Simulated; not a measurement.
# PtAg3N, PBE: a self-consistent calculation at fixed positions

Program: an electronic-structure code (development build), plane waves with its own PAW datasets. The cell is a known structure type with other elements put in, then strained and with its atoms displaced. It was generated, and needn't be a real material.

## Input

Lengths are in Å, energies in eV and positions fractional. Keys for the starting density, mixing and convergence are left out.

```yaml
crystal:
  lattice:
    - [4.366466, -0.031606, 0.029879]
    - [-0.031606, 4.315099, -0.015758]
    - [0.029879, -0.015758, 4.34702]
  atoms:
    - { symbol: Pt, position: [0.996948, 0.967537, 0.977174] }
    - { symbol: Ag, position: [0.977754, 0.482323, 0.470124] }
    - { symbol: Ag, position: [0.564148, 0.980198, 0.525333] }
    - { symbol: Ag, position: [0.529019, 0.495787, 0.980246] }
    - { symbol: "N", position: [0.582379, 0.50482, 0.488561] }
kpoints:
  mp_grid: { grid: [4, 4, 4], shift: [0.0, 0.5, 0.5] }
magnetization:
  spin_polarized: false
scf:
  occupations: { method: fermi_dirac }
  lower_state_search: "off"
hamiltonian:
  pseudopotentials: { kind: paw }
  xc: pbe
basis:
  ecutwfc: 420
```

## Result

- Free energy: -35673.5139 eV per cell, -7134.7028 eV per atom (its zero depends on the PAW datasets)
- Energy extrapolated to zero smearing: -35673.4861 eV per cell
- Valence electrons: 80
- k-points at the start of the run: 32
- Spin: not polarised

Electrons near each atom are the smooth valence density's integral over a sphere (radii in Å: Pt 1.40, Ag 1.40, N 1.02). The spheres may overlap, only waves up to 11 Å⁻¹ are summed, and the values aren't ionic charges.

| Atom | Electrons |
|---|---|
| Pt 1 | 16.75 |
| Ag 2 | 18.58 |
| Ag 3 | 18.20 |
| Ag 4 | 18.12 |
| N 5 | 5.05 |

Long-wave Fourier components of the smooth valence density, as its integral over the cell times exp(-iG·r), in electrons:

| h k l | d, Å | Re | Im |
|---|---|---|---|
| 1 0 0 | 4.366 | -3.61 | 13.3 |
| 0 0 1 | 4.347 | -5.17 | 3.20 |
| 0 1 0 | 4.315 | -5.69 | 2.77 |
| 1 0 1 | 3.102 | 0.01 | -9.91 |
| 1 -1 0 | 3.091 | 2.64 | -0.20 |
| 0 1 -1 | 3.073 | 2.13 | -2.99 |
| 1 0 -1 | 3.059 | 1.28 | -1.87 |
| 0 1 1 | 3.051 | 0.53 | 6.19 |
| 1 1 0 | 3.047 | 1.68 | -0.93 |
| 1 -1 1 | 2.537 | 36.5 | -4.73 |
| 1 -1 -1 | 2.502 | 37.0 | -10.5 |
| 1 1 1 | 2.500 | 36.1 | 4.15 |
| 1 1 -1 | 2.490 | 38.3 | -1.23 |
| 2 0 0 | 2.183 | 32.8 | -9.15 |

This state isn't known to be the ground state.
